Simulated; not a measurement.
# Ge2Zr2Se2, a composed functional: a self-consistent calculation at fixed positions

Program: an electronic-structure code (development build), plane waves with its own PAW datasets. The cell matches entry 1538436 of the Crystallography Open Database, at 0.975 times its volume per atom.

## Input

Lengths are in Å, energies in eV and positions fractional. Keys for the starting density, mixing and convergence are left out.

```yaml
crystal:
  lattice:
    - [3.658435, 0.0, 0.0]
    - [0.0, 3.658435, 0.0]
    - [0.0, 0.0, 8.169513]
  atoms:
    - { symbol: Ge, position: [0.0, 0.0, 0.0] }
    - { symbol: Ge, position: [0.5, 0.5, 0.0] }
    - { symbol: Zr, position: [0.0, 0.5, 0.268] }
    - { symbol: Zr, position: [0.5, 0.0, 0.732] }
    - { symbol: Se, position: [0.0, 0.5, 0.618] }
    - { symbol: Se, position: [0.5, 0.0, 0.382] }
kpoints:
  mp_grid: { grid: [5, 5, 3], shift: [0.0, 0.0, 0.0] }
magnetization:
  spin_polarized: false
scf:
  occupations: { method: methfessel_paxton, width: 0.0555 }
  lower_state_search: "off"
hamiltonian:
  pseudopotentials: { kind: paw }
  xc: { exchange: r2scan, correlation: pbesol }
basis:
  ecutwfc: 500
```

## Result

- Free energy: -27995.7734 eV per cell, -4665.9622 eV per atom (its zero depends on the PAW datasets)
- Energy extrapolated to zero smearing: -27995.7736 eV per cell
- Valence electrons: 84
- k-points at the start of the run: 12
- Spin: not polarised

Electrons near each atom are the smooth valence density's integral over a sphere (radii in Å: Ge 1.40, Zr 1.40, Se 1.40). The spheres may overlap, only waves up to 11 Å⁻¹ are summed, and the values aren't ionic charges.

| Atom | Electrons |
|---|---|
| Ge 1 | 13.32 |
| Ge 2 | 13.32 |
| Zr 3 | 9.98 |
| Zr 4 | 9.98 |
| Se 5 | 15.33 |
| Se 6 | 15.33 |

Long-wave Fourier components of the smooth valence density, as its integral over the cell times exp(-iG·r), in electrons:

| h k l | d, Å | Re | Im |
|---|---|---|---|
| 0 0 1 | 8.169 | 1.75 | 0.00 |
| 0 0 2 | 4.085 | 9.37 | 0.00 |
| 0 1 1 | 3.339 | 0.00 | -2.60 |
| 0 1 -1 | 3.339 | 0.00 | 2.60 |
| 1 0 1 | 3.339 | 0.00 | 2.60 |
| 1 0 -1 | 3.339 | 0.00 | -2.60 |
| 0 1 2 | 2.725 | 0.00 | 18.1 |
| 0 1 -2 | 2.725 | 0.00 | -18.1 |
| 1 0 2 | 2.725 | 0.00 | -18.1 |
| 1 0 -2 | 2.725 | 0.00 | 18.1 |
| 0 0 3 | 2.723 | 33.9 | 0.00 |
| 1 1 0 | 2.587 | -11.6 | 0.00 |
| 1 -1 0 | 2.587 | -11.6 | 0.00 |
| 1 1 1 | 2.466 | 32.2 | 0.00 |

This state isn't known to be the ground state.
